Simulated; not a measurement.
# Ca4Au4Pb2, a composed functional: a self-consistent calculation at fixed positions

Program: an electronic-structure code (development build), plane waves with its own PAW datasets. The cell is strained, with displaced atoms. It was generated, and needn't be a real material.

## Input

Lengths are in Å, energies in eV and positions fractional. Keys for the starting density, mixing and convergence are left out.

```yaml
crystal:
  lattice:
    - [7.954833, 0.067019, -0.267683]
    - [0.067019, 8.40294, 0.026094]
    - [-0.127394, 0.012418, 3.917306]
  atoms:
    - { symbol: Ca, position: [0.180847, 0.658532, 0.475158] }
    - { symbol: Ca, position: [0.320437, 0.189777, 0.505636] }
    - { symbol: Ca, position: [0.837136, 0.315475, 0.445368] }
    - { symbol: Ca, position: [0.697206, 0.816048, 0.510272] }
    - { symbol: Au, position: [0.615994, 0.134216, 0.981641] }
    - { symbol: Au, position: [0.887251, 0.623365, 0.979172] }
    - { symbol: Au, position: [0.385373, 0.87189, 0.011226] }
    - { symbol: Au, position: [0.136255, 0.381326, 0.048188] }
    - { symbol: Pb, position: [0.997647, 0.011456, 0.990599] }
    - { symbol: Pb, position: [0.503041, 0.502587, 0.001832] }
kpoints:
  mp_grid: { grid: [1, 1, 3], shift: [0, 0, 0] }
magnetization:
  spin_polarized: false
scf:
  occupations: { method: fermi_dirac }
hamiltonian:
  pseudopotentials: { kind: paw }
  xc: { exchange: pbe, correlation: pbe, exx: { coeff: 0.365 } }
basis:
  ecutwfc: 420
```

## Result

The hybrid ran on the mesh above. Its free energy and density were then corrected to a 3×2×5 mesh, by adding the change that a PBE run showed between the two meshes.

- Free energy: -83692.8540 eV per cell, -8369.2854 eV per atom (its zero depends on the PAW datasets)
- Valence electrons: 144
- k-points at the start of the run: 2
- Spin: not polarised

Electrons near each atom are the smooth valence density's integral over a sphere (radii in Å: Ca 1.40, Au 1.40, Pb 1.40). The spheres may overlap, only waves up to 11 Å⁻¹ are summed, and the values aren't ionic charges.

| Atom | Electrons |
|---|---|
| Ca 1 | 8.40 |
| Ca 2 | 8.42 |
| Ca 3 | 8.38 |
| Ca 4 | 8.38 |
| Au 5 | 17.86 |
| Au 6 | 17.90 |
| Au 7 | 17.82 |
| Au 8 | 17.94 |
| Pb 9 | 11.98 |
| Pb 10 | 11.99 |

Long-wave Fourier components of the smooth valence density, as its integral over the cell times exp(-iG·r), in electrons:

| h k l | d, Å | Re | Im |
|---|---|---|---|
| 0 1 0 | 8.402 | -3.18 | -1.62 |
| 1 0 0 | 7.941 | 0.21 | -1.42 |
| 1 1 0 | 5.820 | -17.9 | 3.32 |
| 1 -1 0 | 5.724 | -15.4 | 2.34 |
| 0 2 0 | 4.201 | 1.46 | -2.61 |
| 2 0 0 | 3.971 | 5.67 | 1.79 |
| 0 0 1 | 3.911 | 48.4 | -3.99 |
| 1 2 0 | 3.739 | 22.1 | -4.59 |
| 1 -2 0 | 3.688 | -17.0 | -0.02 |
| 2 1 0 | 3.613 | -18.6 | 2.66 |
| 1 0 -1 | 3.604 | 2.63 | 2.58 |
| 2 -1 0 | 3.567 | 22.5 | 1.11 |
| 0 1 1 | 3.555 | -3.28 | 4.51 |
| 0 1 -1 | 3.536 | 3.51 | -4.14 |

This state isn't known to be the ground state.
